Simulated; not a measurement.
# Ni8Br16, r2SCAN: a self-consistent calculation at fixed positions

Program: an electronic-structure code (development build), plane waves with its own PAW datasets. The cell is a crystal's, with a point defect. It was generated, and needn't be a real material.

## Input

Lengths are in Å, energies in eV and positions fractional. Keys for the starting density, mixing and convergence are left out.

```yaml
crystal:
  lattice:
    - [7.270204, -0.092883, 0.045831]
    - [-1.92221, 5.295746, -6.026851]
    - [1.761332, 7.411378, 6.073496]
  atoms:
    - { symbol: Ni, position: [0.992233, 0.011888, 0.000857] }
    - { symbol: Ni, position: [0.515061, 0.510719, 0.494604] }
    - { symbol: Ni, position: [0.265839, 0.764257, 0.74936] }
    - { symbol: Ni, position: [0.732885, 0.249638, 0.248845] }
    - { symbol: Br, position: [0.491327, 0.981926, 0.989895] }
    - { symbol: Ni, position: [0.992018, 0.498026, 0.511343] }
    - { symbol: Ni, position: [0.753138, 0.756079, 0.751734] }
    - { symbol: Ni, position: [0.259974, 0.253459, 0.242593] }
    - { symbol: Br, position: [0.555938, 0.795244, 0.562597] }
    - { symbol: Br, position: [0.0536, 0.290172, 0.069113] }
    - { symbol: Br, position: [0.815682, 0.545143, 0.317741] }
    - { symbol: Br, position: [0.314654, 0.066287, 0.819642] }
    - { symbol: Ni, position: [0.075007, 0.815644, 0.576458] }
    - { symbol: Br, position: [0.571125, 0.306828, 0.068021] }
    - { symbol: Br, position: [0.306043, 0.570573, 0.313773] }
    - { symbol: Br, position: [0.790024, 0.046052, 0.819781] }
    - { symbol: Br, position: [0.20569, 0.96035, 0.188393] }
    - { symbol: Br, position: [0.695575, 0.443896, 0.670784] }
    - { symbol: Br, position: [0.438408, 0.699891, 0.936951] }
    - { symbol: Br, position: [0.945673, 0.202014, 0.435358] }
    - { symbol: Br, position: [0.696895, 0.953043, 0.174941] }
    - { symbol: Br, position: [0.179801, 0.450967, 0.681768] }
    - { symbol: Br, position: [0.960471, 0.707297, 0.930781] }
    - { symbol: Br, position: [0.450897, 0.19573, 0.430254] }
kpoints:
  mp_grid: { grid: [3, 3, 2], shift: [0.5, 0.5, 0.5] }
magnetization:
  spin_polarized: false
scf:
  occupations: { method: gaussian, width: 0.0163 }
  lower_state_search: "off"
hamiltonian:
  pseudopotentials: { kind: paw }
  xc: r2scan
basis:
  ecutwfc: 500
```

## Result

- Free energy: -91444.9929 eV per cell, -3810.2080 eV per atom (its zero depends on the PAW datasets)
- Energy extrapolated to zero smearing: -91444.9879 eV per cell
- Valence electrons: 256
- k-points at the start of the run: 9
- Spin: not polarised

Electrons near each atom are the smooth valence density's integral over a sphere (radii in Å: Ni 1.38, Br 1.40). The spheres may overlap, only waves up to 11 Å⁻¹ are summed, and the values aren't ionic charges.

| Atom | Electrons |
|---|---|
| Ni 1 | 17.47 |
| Ni 2 | 17.37 |
| Ni 3 | 17.41 |
| Ni 4 | 17.48 |
| Br 5 | 6.36 |
| Ni 6 | 17.46 |
| Ni 7 | 17.32 |
| Ni 8 | 17.33 |
| Br 9 | 6.14 |
| Br 10 | 6.16 |
| Br 11 | 6.14 |
| Br 12 | 6.13 |
| Ni 13 | 17.03 |
| Br 14 | 6.13 |
| Br 15 | 6.05 |
| Br 16 | 6.17 |
| Br 17 | 6.11 |
| Br 18 | 6.13 |
| Br 19 | 6.19 |
| Br 20 | 6.09 |
| Br 21 | 6.15 |
| Br 22 | 6.07 |
| Br 23 | 6.09 |
| Br 24 | 6.13 |

Long-wave Fourier components of the smooth valence density, as the integral over the cell of the density times exp(-iG·r), in electrons:

| h k l | d, Å | Re | Im |
|---|---|---|---|
| 0 0 1 | 9.586 | -19.8 | 5.69 |
| 0 1 0 | 7.992 | -3.86 | 9.67 |
| 1 0 0 | 6.935 | 16.7 | -2.35 |
| 0 1 1 | 6.248 | -19.1 | -7.10 |
| 1 0 1 | 6.165 | 4.76 | 10.0 |
| 0 1 -1 | 6.034 | 131 | -15.4 |
| 1 -1 0 | 6.030 | 7.31 | -11.7 |
| 1 -1 1 | 5.428 | 15.6 | 11.3 |
| 1 0 -1 | 5.196 | 0.00 | -5.37 |
| 1 -1 -1 | 4.833 | 10.3 | 15.6 |
| 0 0 2 | 4.793 | -4.54 | -12.2 |
| 1 1 0 | 4.693 | 20.2 | 2.44 |
| 1 1 1 | 4.472 | 2.82 | -0.98 |
| 1 0 2 | 4.319 | 14.8 | -11.4 |

This state isn't known to be the ground state. Spin polarisation was switched off, and a magnetic state may lie much lower.
